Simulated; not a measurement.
# Tl2O5Cl2Sr3, PBE: a self-consistent calculation at fixed positions

Program: an electronic-structure code (development build), plane waves with its own PAW datasets. The cell is a known structure type with other elements put in, then strained and with its atoms displaced. It was generated, and needn't be a real material.

## Input

Lengths are in Å, energies in eV and positions fractional. Keys for the starting density, mixing and convergence are left out.

```yaml
crystal:
  lattice:
    - [-0.006505, 4.026449, 0.017652]
    - [4.034018, -0.006505, -0.01204]
    - [2.051843, 1.954132, -12.776162]
  atoms:
    - { symbol: Tl, position: [0.914585, 0.970963, 0.154614] }
    - { symbol: Tl, position: [0.082438, 0.091689, 0.837109] }
    - { symbol: O, position: [0.967395, 0.994694, 0.010049] }
    - { symbol: O, position: [0.411944, 0.895828, 0.175311] }
    - { symbol: O, position: [0.926283, 0.422814, 0.183287] }
    - { symbol: O, position: [0.594665, 0.115594, 0.813221] }
    - { symbol: O, position: [0.103562, 0.576299, 0.821614] }
    - { symbol: Cl, position: [0.786471, 0.806086, 0.404174] }
    - { symbol: Cl, position: [0.197621, 0.170681, 0.584527] }
    - { symbol: Sr, position: [0.526275, 0.52039, 0.993177] }
    - { symbol: Sr, position: [0.364274, 0.373096, 0.32446] }
    - { symbol: Sr, position: [0.637976, 0.672844, 0.686543] }
kpoints:
  mp_grid: { grid: [5, 5, 2], shift: [0.0, 0.5, 0.5] }
magnetization:
  spin_polarized: false
scf:
  occupations: { method: fermi_dirac }
  lower_state_search: "off"
hamiltonian:
  pseudopotentials: { kind: paw }
  xc: pbe
basis:
  ecutwfc: 420
```

## Result

- Free energy: -38521.9789 eV per cell, -3210.1649 eV per atom (its zero depends on the PAW datasets)
- Energy extrapolated to zero smearing: -38521.9691 eV per cell
- Valence electrons: 100
- k-points at the start of the run: 25
- Spin: not polarised

Electrons near each atom are the smooth valence density's integral over a sphere (radii in Å: Tl 1.40, O 0.95, Cl 1.28, Sr 1.40). The spheres may overlap, only waves up to 11 Å⁻¹ are summed, and the values aren't ionic charges.

| Atom | Electrons |
|---|---|
| Tl 1 | 12.27 |
| Tl 2 | 11.97 |
| O 3 | 5.79 |
| O 4 | 5.71 |
| O 5 | 5.74 |
| O 6 | 5.75 |
| O 7 | 5.77 |
| Cl 8 | 6.26 |
| Cl 9 | 6.24 |
| Sr 10 | 7.96 |
| Sr 11 | 8.02 |
| Sr 12 | 8.05 |

Long-wave Fourier components of the smooth valence density, as its integral over the cell times exp(-iG·r), in electrons:

| h k l | d, Å | Re | Im |
|---|---|---|---|
| 0 0 1 | 12.778 | 19.5 | 0.30 |
| 0 0 2 | 6.389 | -15.5 | 0.23 |
| 0 0 3 | 4.260 | -13.4 | -3.33 |
| 0 1 1 | 3.988 | 9.83 | -0.67 |
| 1 0 0 | 3.983 | 8.95 | 1.77 |
| 0 1 0 | 3.981 | 10.8 | -1.17 |
| 1 0 1 | 3.972 | 12.3 | 1.40 |
| 0 1 2 | 3.654 | 6.05 | -3.42 |
| 1 0 -1 | 3.653 | 4.52 | 2.70 |
| 0 1 -1 | 3.638 | 4.06 | -0.60 |
| 1 0 2 | 3.628 | 5.57 | -0.44 |
| 0 0 4 | 3.195 | -9.55 | -1.88 |
| 1 0 -2 | 3.176 | -6.00 | 2.73 |
| 0 1 3 | 3.176 | -8.20 | 1.91 |

This state isn't known to be the ground state.
